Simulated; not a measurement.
# Fe2C2O6, a composed functional: a self-consistent calculation at fixed positions

Program: an electronic-structure code (development build), plane waves with its own PAW datasets. The cell matches entry 9016499 of the Crystallography Open Database, at 1.004 times its volume per atom.

## Input

Lengths are in Å, energies in eV and positions fractional. Keys for the starting density, mixing and convergence are left out.

```yaml
crystal:
  lattice:
    - [2.18887581, 1.26375035, 4.24557796]
    - [-2.18887581, 1.26375035, 4.24557796]
    - [0.0, -2.5275007, 4.24557796]
  atoms:
    - { symbol: Fe, position: [0.0, 0.0, 0.0] }
    - { symbol: Fe, position: [0.5, 0.5, 0.5] }
    - { symbol: C, position: [0.25, 0.25, 0.25] }
    - { symbol: C, position: [0.75, 0.75, 0.75] }
    - { symbol: O, position: [0.5392, 0.9608, 0.25] }
    - { symbol: O, position: [0.25, 0.5392, 0.9608] }
    - { symbol: O, position: [0.9608, 0.25, 0.5392] }
    - { symbol: O, position: [0.4608, 0.0392, 0.75] }
    - { symbol: O, position: [0.75, 0.4608, 0.0392] }
    - { symbol: O, position: [0.0392, 0.75, 0.4608] }
kpoints:
  mp_grid: { grid: [5, 5, 5], shift: [0.5, 0.5, 0.5] }
magnetization:
  spin_polarized: false
scf:
  occupations: { method: methfessel_paxton, width: 0.0303 }
  lower_state_search: "off"
hamiltonian:
  pseudopotentials: { kind: paw }
  xc: { exchange: r2scan, correlation: pbesol }
basis:
  ecutwfc: 500
```

## Result

- Free energy: -12900.8402 eV per cell, -1290.0840 eV per atom (its zero depends on the PAW datasets)
- Energy extrapolated to zero smearing: -12900.8402 eV per cell
- Valence electrons: 76
- k-points at the start of the run: 19
- Spin: not polarised

Electrons near each atom are the smooth valence density's integral over a sphere (radii in Å: Fe 1.40, C 1.06, O 0.95). The spheres may overlap, only waves up to 11 Å⁻¹ are summed, and the values aren't ionic charges.

| Atom | Electrons |
|---|---|
| Fe 1 | 17.31 |
| Fe 2 | 17.31 |
| C 3 | 6.23 |
| C 4 | 6.23 |
| O 5 | 6.17 |
| O 6 | 6.17 |
| O 7 | 6.17 |
| O 8 | 6.17 |
| O 9 | 6.17 |
| O 10 | 6.17 |

Long-wave Fourier components of the smooth valence density, as its integral over the cell times exp(-iG·r), in electrons:

| h k l | d, Å | Re | Im |
|---|---|---|---|
| 1 0 1 | 3.258 | 14.7 | 0.00 |
| 0 1 1 | 3.258 | 14.7 | 0.00 |
| 1 1 0 | 3.258 | 14.7 | 0.00 |
| 2 1 1 | 2.438 | 27.0 | 0.00 |
| 1 1 2 | 2.438 | 27.0 | 0.00 |
| 1 2 1 | 2.438 | 27.0 | 0.00 |
| 1 -1 0 | 2.189 | 11.6 | 0.00 |
| 0 1 -1 | 2.189 | 11.6 | 0.00 |
| 1 0 -1 | 2.189 | 11.6 | 0.00 |
| 2 2 2 | 2.123 | -4.35 | 0.00 |
| 0 2 1 | 1.946 | 14.2 | 0.00 |
| 2 0 1 | 1.946 | -14.2 | 0.00 |
| 0 1 2 | 1.946 | -14.2 | 0.00 |
| 1 0 2 | 1.946 | 14.2 | 0.00 |

This state isn't known to be the ground state.
